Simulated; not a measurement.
# TeGe, a composed functional: a self-consistent calculation at fixed positions

Program: an electronic-structure code (development build), plane waves with its own PAW datasets. The cell matches entry 1537615 of the Crystallography Open Database, at 1.008 times its volume per atom.

## Input

Lengths are in Å, energies in eV and positions fractional. Keys for the starting density, mixing and convergence are left out.

```yaml
crystal:
  lattice:
    - [0.0, 3.001479, 3.001479]
    - [3.001479, 0.0, 3.001479]
    - [3.001479, 3.001479, 0.0]
  atoms:
    - { symbol: Te, position: [0.5, 0.5, 0.5] }
    - { symbol: Ge, position: [0.0, 0.0, 0.0] }
kpoints:
  mp_grid: { grid: [5, 5, 5], shift: [0.0, 0.0, 0.0] }
magnetization:
  spin_polarized: false
scf:
  occupations: { method: fermi_dirac }
  lower_state_search: "off"
hamiltonian:
  pseudopotentials: { kind: paw }
  xc: { exchange: pbe, correlation: lyp }
basis:
  ecutwfc: 420
```

## Result

- Free energy: -11270.9693 eV per cell, -5635.4846 eV per atom (its zero depends on the PAW datasets)
- Energy extrapolated to zero smearing: -11270.9665 eV per cell
- Valence electrons: 30
- k-points at the start of the run: 10
- Spin: not polarised

Electrons near each atom are the smooth valence density's integral over a sphere (radii in Å: Te 1.40, Ge 1.40). The spheres may overlap, only waves up to 11 Å⁻¹ are summed, and the values aren't ionic charges.

| Atom | Electrons |
|---|---|
| Te 1 | 14.10 |
| Ge 2 | 12.62 |

Long-wave Fourier components of the smooth valence density, as its integral over the cell times exp(-iG·r), in electrons:

| h k l | d, Å | Re | Im |
|---|---|---|---|
| 0 0 1 | 3.466 | -0.20 | 0.00 |
| 0 1 0 | 3.466 | -0.20 | 0.00 |
| 1 0 0 | 3.466 | -0.20 | 0.00 |
| 1 1 1 | 3.466 | -0.20 | 0.00 |
| 0 1 1 | 3.002 | 19.0 | 0.00 |
| 1 0 1 | 3.002 | 19.0 | 0.00 |
| 1 1 0 | 3.002 | 19.0 | 0.00 |
| 0 1 -1 | 2.122 | 14.1 | 0.00 |
| 1 0 -1 | 2.122 | 14.1 | 0.00 |
| 1 1 2 | 2.122 | 14.1 | 0.00 |
| 1 2 1 | 2.122 | 14.1 | 0.00 |
| 1 -1 0 | 2.122 | 14.1 | 0.00 |
| 2 1 1 | 2.122 | 14.1 | 0.00 |
| 0 1 2 | 1.810 | 1.55 | 0.00 |

This state isn't known to be the ground state.
